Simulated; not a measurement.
# Os2P4, PBE: a self-consistent calculation at fixed positions

Program: an electronic-structure code (development build), plane waves with its own PAW datasets. The cell is strained, with displaced atoms. It was generated, and needn't be a real material.

## Input

Lengths are in Å, energies in eV and positions fractional. Keys for the starting density, mixing and convergence are left out.

```yaml
crystal:
  lattice:
    - [5.11644, -0.01597, 0.038616]
    - [-0.018478, 5.948327, -0.060701]
    - [0.022092, -0.030013, 2.957073]
  atoms:
    - { symbol: Os, position: [0.001462, 0.990772, 0.013501] }
    - { symbol: Os, position: [0.506049, 0.511868, 0.535597] }
    - { symbol: P, position: [0.162295, 0.371429, 0.013863] }
    - { symbol: P, position: [0.829521, 0.630426, 0.990422] }
    - { symbol: P, position: [0.67436, 0.13344, 0.500842] }
    - { symbol: P, position: [0.335925, 0.861816, 0.523335] }
kpoints:
  mp_grid: { grid: [4, 3, 6], shift: [0.0, 0.0, 0.0] }
magnetization:
  spin_polarized: false
scf:
  occupations: { method: fermi_dirac }
  lower_state_search: "off"
hamiltonian:
  pseudopotentials: { kind: paw }
  xc: pbe
basis:
  ecutwfc: 420
```

## Result

- Free energy: -25794.7073 eV per cell, -4299.1179 eV per atom (its zero depends on the PAW datasets)
- Energy extrapolated to zero smearing: -25794.7060 eV per cell
- Valence electrons: 52
- k-points at the start of the run: 38
- Spin: not polarised

Electrons near each atom are the smooth valence density's integral over a sphere (radii in Å: Os 1.40, P 1.39). The spheres may overlap, only waves up to 11 Å⁻¹ are summed, and the values aren't ionic charges.

| Atom | Electrons |
|---|---|
| Os 1 | 15.30 |
| Os 2 | 15.37 |
| P 3 | 4.85 |
| P 4 | 5.17 |
| P 5 | 4.89 |
| P 6 | 5.05 |

Long-wave Fourier components of the smooth valence density, as the integral over the cell of the density times exp(-iG·r), in electrons:

| h k l | d, Å | Re | Im |
|---|---|---|---|
| 0 1 0 | 5.947 | -0.19 | 1.94 |
| 1 0 0 | 5.116 | 0.11 | 0.58 |
| 1 -1 0 | 3.890 | 18.8 | -0.06 |
| 1 1 0 | 3.867 | 19.0 | -0.86 |
| 0 2 0 | 2.974 | 17.1 | -0.34 |
| 0 0 1 | 2.956 | 0.21 | 1.48 |
| 0 1 -1 | 2.669 | 12.6 | 2.19 |
| 0 1 1 | 2.626 | 11.7 | -2.40 |
| 1 -2 0 | 2.578 | -3.79 | -1.76 |
| 1 0 1 | 2.576 | 17.4 | -2.86 |
| 1 2 0 | 2.564 | 3.96 | 2.27 |
| 2 0 0 | 2.558 | 12.6 | -0.68 |
| 1 0 -1 | 2.543 | 17.2 | 2.09 |
| 1 -1 1 | 2.382 | 2.41 | 0.03 |

This state isn't known to be the ground state.
